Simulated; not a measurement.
# Se5Sn2Cu4H, a composed functional: a self-consistent calculation at fixed positions

Program: an electronic-structure code (development build), plane waves with its own PAW datasets. The cell is a crystal's, with a point defect. It was generated, and needn't be a real material.

## Input

Lengths are in Å, energies in eV and positions fractional. Keys for the starting density, mixing and convergence are left out.

```yaml
crystal:
  lattice:
    - [3.357685, 5.791587, 0.039007]
    - [3.332139, -5.776816, -0.017596]
    - [2.171947, -0.025974, -6.355049]
  atoms:
    - { symbol: Se, position: [0.77115, 0.258191, 0.001159] }
    - { symbol: Se, position: [0.258804, 0.761303, 0.539733] }
    - { symbol: Sn, position: [0.45939, 0.276269, 0.89235] }
    - { symbol: Sn, position: [0.283503, 0.482062, 0.386139] }
    - { symbol: Se, position: [0.051839, 0.892844, 0.030084] }
    - { symbol: Se, position: [0.86788, 0.031519, 0.509489] }
    - { symbol: Cu, position: [0.777316, 0.940674, 0.896868] }
    - { symbol: Cu, position: [0.92927, 0.78172, 0.407083] }
    - { symbol: Cu, position: [0.625984, 0.08963, 0.388726] }
    - { symbol: Cu, position: [0.080559, 0.615925, 0.869345] }
    - { symbol: H, position: [0.406846, 0.565821, 0.030805] }
    - { symbol: Se, position: [0.591986, 0.40651, 0.488656] }
kpoints:
  mp_grid: { grid: [3, 3, 3], shift: [0.0, 0.5, 0.0] }
magnetization:
  spin_polarized: false
scf:
  occupations: { method: fermi_dirac }
  lower_state_search: "off"
hamiltonian:
  pseudopotentials: { kind: paw }
  xc:
    exchange: { pbe: { weight: 1.0, kappa: 0.878, mu: 0.1393 } }
    correlation: lda
basis:
  ecutwfc: 420
```

## Result

- Free energy: -65856.0884 eV per cell, -5488.0074 eV per atom (its zero depends on the PAW datasets)
- Energy extrapolated to zero smearing: -65856.0350 eV per cell
- Valence electrons: 185
- k-points at the start of the run: 14
- Spin: not polarised

Electrons near each atom are the smooth valence density's integral over a sphere (radii in Å: Se 1.40, Sn 1.40, Cu 1.40, H 0.66). The spheres may overlap, only waves up to 11 Å⁻¹ are summed, and the values aren't ionic charges.

| Atom | Electrons |
|---|---|
| Se 1 | 15.47 |
| Se 2 | 15.56 |
| Sn 3 | 12.40 |
| Sn 4 | 12.39 |
| Se 5 | 15.28 |
| Se 6 | 15.59 |
| Cu 7 | 18.54 |
| Cu 8 | 19.02 |
| Cu 9 | 19.11 |
| Cu 10 | 19.03 |
| H 11 | 0.54 |
| Se 12 | 15.29 |

Long-wave Fourier components of the smooth valence density, as its integral over the cell times exp(-iG·r), in electrons:

| h k l | d, Å | Re | Im |
|---|---|---|---|
| 0 0 1 | 6.362 | -15.2 | 2.54 |
| 1 -1 0 | 5.784 | -13.3 | -9.62 |
| 1 0 0 | 5.575 | 19.6 | 27.4 |
| 0 1 0 | 5.541 | 20.6 | 11.6 |
| 0 1 1 | 4.931 | -1.90 | -14.6 |
| 1 0 1 | 4.923 | 23.8 | 8.38 |
| 1 -1 -1 | 4.300 | -2.33 | -0.16 |
| 1 -1 1 | 4.259 | -5.91 | -11.5 |
| 1 0 -1 | 3.713 | 12.7 | -3.52 |
| 0 1 -1 | 3.690 | 6.96 | -3.40 |
| 2 -1 0 | 3.305 | -3.03 | 7.34 |
| 1 1 1 | 3.288 | -11.5 | -7.51 |
| 1 -2 0 | 3.283 | 3.33 | 12.2 |
| 0 0 2 | 3.181 | 69.3 | 64.8 |

This state isn't known to be the ground state.
